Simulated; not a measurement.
# Al4Dy2Ge2Ru, a composed functional: a self-consistent calculation at fixed positions

Program: an electronic-structure code (development build), plane waves with its own PAW datasets. The cell is a slab in vacuum. It was generated, and needn't be a real material.

## Input

Lengths are in Å, energies in eV and positions fractional. Keys for the starting density, mixing and convergence are left out.

```yaml
crystal:
  lattice:
    - [4.278636, 0.0, 0.0]
    - [1.683912, 10.266456, 0.0]
    - [0.0, 0.0, 16.857657]
  atoms:
    - { symbol: Al, position: [0.945427, 0.122385, 0.01979] }
    - { symbol: Al, position: [0.497443, 0.063884, 0.145931] }
    - { symbol: Al, position: [0.187786, 0.753064, 0.230829] }
    - { symbol: Al, position: [0.608269, 0.813297, 0.112921] }
    - { symbol: Dy, position: [0.890687, 0.286234, 0.173044] }
    - { symbol: Dy, position: [0.227326, 0.588464, 0.07924] }
    - { symbol: Ge, position: [0.766125, 0.582538, 0.210394] }
    - { symbol: Ge, position: [0.353716, 0.302406, 0.041243] }
    - { symbol: Ru, position: [0.066318, 0.941535, 0.119532] }
kpoints:
  mp_grid: { grid: [4, 2, 1], shift: [0.0, 0.5, 0.0] }
magnetization:
  spin_polarized: false
scf:
  occupations: { method: fermi_dirac }
  lower_state_search: "off"
hamiltonian:
  pseudopotentials: { kind: paw }
  xc: { exchange: slater, correlation: lyp }
basis:
  ecutwfc: 420
```

## Result

- Free energy: -36668.7715 eV per cell, -4074.3079 eV per atom (its zero depends on the PAW datasets)
- Energy extrapolated to zero smearing: -36667.9134 eV per cell
- Valence electrons: 96
- k-points at the start of the run: 4
- Spin: not polarised

Electrons near each atom are the smooth valence density's integral over a sphere (radii in Å: Al 1.40, Dy 1.40, Ge 1.40, Ru 1.40). The spheres may overlap, only waves up to 11 Å⁻¹ are summed, and the values aren't ionic charges.

| Atom | Electrons |
|---|---|
| Al 1 | 1.86 |
| Al 2 | 2.13 |
| Al 3 | 1.83 |
| Al 4 | 2.15 |
| Dy 5 | 17.86 |
| Dy 6 | 17.86 |
| Ge 7 | 12.83 |
| Ge 8 | 12.79 |
| Ru 9 | 15.20 |

Long-wave Fourier components of the smooth valence density, as its integral over the cell times exp(-iG·r), in electrons:

| h k l | d, Å | Re | Im |
|---|---|---|---|
| 0 0 1 | 16.858 | 61.7 | -61.7 |
| 0 1 0 | 10.267 | -16.8 | -6.83 |
| 0 1 1 | 8.768 | -10.1 | 4.55 |
| 0 1 -1 | 8.768 | -7.15 | -18.0 |
| 0 0 2 | 8.429 | 0.19 | -64.8 |
| 0 1 2 | 6.514 | -0.63 | 2.83 |
| 0 1 -2 | 6.514 | 5.22 | -10.8 |
| 0 0 3 | 5.619 | -25.8 | -26.8 |
| 0 2 0 | 5.133 | -2.38 | -2.97 |
| 0 1 3 | 4.929 | -0.56 | -3.04 |
| 0 1 -3 | 4.929 | -2.26 | 2.06 |
| 0 2 1 | 4.911 | -4.58 | 0.91 |
| 0 2 -1 | 4.911 | 1.79 | -0.03 |
| 0 2 2 | 4.384 | 0.53 | 2.01 |

This state isn't known to be the ground state.
